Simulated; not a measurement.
# Yb4Ge8Ni4, PBE: a self-consistent calculation at fixed positions

Program: an electronic-structure code (development build), plane waves with its own PAW datasets. The cell matches entry 4310639 of the Crystallography Open Database, at 1.021 times its volume per atom.

## Input

Lengths are in Å, energies in eV and positions fractional. Keys for the starting density, mixing and convergence are left out.

```yaml
crystal:
  lattice:
    - [0.0, 8.486958, 0.0]
    - [4.122283, 0.0, 0.0]
    - [2.061141, 4.243479, -7.930876]
  atoms:
    - { symbol: Yb, position: [0.29667, 0.29667, 0.40666] }
    - { symbol: Yb, position: [0.70333, 0.70333, 0.59334] }
    - { symbol: Yb, position: [0.73885, 0.5, 0.0] }
    - { symbol: Yb, position: [0.26115, 0.5, 0.0] }
    - { symbol: Ge, position: [0.6464, 0.30344, 0.39312] }
    - { symbol: Ge, position: [0.96048, 0.30344, 0.39312] }
    - { symbol: Ge, position: [0.3536, 0.69656, 0.60688] }
    - { symbol: Ge, position: [0.03952, 0.69656, 0.60688] }
    - { symbol: Ge, position: [0.07936, 0.07936, 0.84128] }
    - { symbol: Ge, position: [0.92064, 0.92064, 0.15872] }
    - { symbol: Ge, position: [0.42308, 0.92308, 0.15384] }
    - { symbol: Ge, position: [0.57692, 0.07692, 0.84616] }
    - { symbol: Ni, position: [0.39905, 0.14754, 0.70492] }
    - { symbol: Ni, position: [0.89603, 0.14754, 0.70492] }
    - { symbol: Ni, position: [0.60095, 0.85246, 0.29508] }
    - { symbol: Ni, position: [0.10397, 0.85246, 0.29508] }
kpoints:
  mp_grid: { grid: [3, 5, 3], shift: [0.0, 0.5, 0.0] }
magnetization:
  spin_polarized: false
scf:
  occupations: { method: fermi_dirac }
  lower_state_search: "off"
hamiltonian:
  pseudopotentials: { kind: paw }
  xc: pbe
basis:
  ecutwfc: 420
```

## Result

- Free energy: -112908.4564 eV per cell, -7056.7785 eV per atom (its zero depends on the PAW datasets)
- Energy extrapolated to zero smearing: -112908.1894 eV per cell
- Valence electrons: 280
- k-points at the start of the run: 16
- Spin: not polarised

Electrons near each atom are the smooth valence density's integral over a sphere (radii in Å: Yb 1.40, Ge 1.40, Ni 1.38). The spheres may overlap, only waves up to 11 Å⁻¹ are summed, and the values aren't ionic charges.

| Atom | Electrons |
|---|---|
| Yb 1 | 22.20 |
| Yb 2 | 22.20 |
| Yb 3 | 22.02 |
| Yb 4 | 22.02 |
| Ge 5 | 13.19 |
| Ge 6 | 13.19 |
| Ge 7 | 13.19 |
| Ge 8 | 13.19 |
| Ge 9 | 13.05 |
| Ge 10 | 13.05 |
| Ge 11 | 13.22 |
| Ge 12 | 13.22 |
| Ni 13 | 17.99 |
| Ni 14 | 17.99 |
| Ni 15 | 17.99 |
| Ni 16 | 17.99 |

Long-wave Fourier components of the smooth valence density, as the integral over the cell of the density times exp(-iG·r), in electrons:

| h k l | d, Å | Re | Im |
|---|---|---|---|
| 0 0 1 | 7.931 | -23.7 | 0.00 |
| 1 0 0 | 7.483 | -7.19 | 0.00 |
| 1 0 1 | 7.483 | -7.19 | 0.00 |
| 1 0 2 | 4.488 | 5.65 | 0.00 |
| 1 0 -1 | 4.488 | 5.65 | 0.00 |
| 2 0 1 | 4.244 | -33.9 | 0.00 |
| 0 1 0 | 3.990 | 12.5 | 0.00 |
| 0 1 1 | 3.990 | 12.5 | 0.00 |
| 0 0 2 | 3.965 | -6.11 | 0.00 |
| 2 0 0 | 3.742 | -13.1 | 0.00 |
| 2 0 2 | 3.742 | -13.1 | 0.00 |
| 1 1 1 | 3.708 | 14.9 | 0.00 |
| 1 -1 0 | 3.708 | 14.9 | 0.00 |
| 1 -1 1 | 3.359 | -9.32 | 0.00 |

This state isn't known to be the ground state. Spin polarisation was switched off, and a magnetic state may lie much lower.
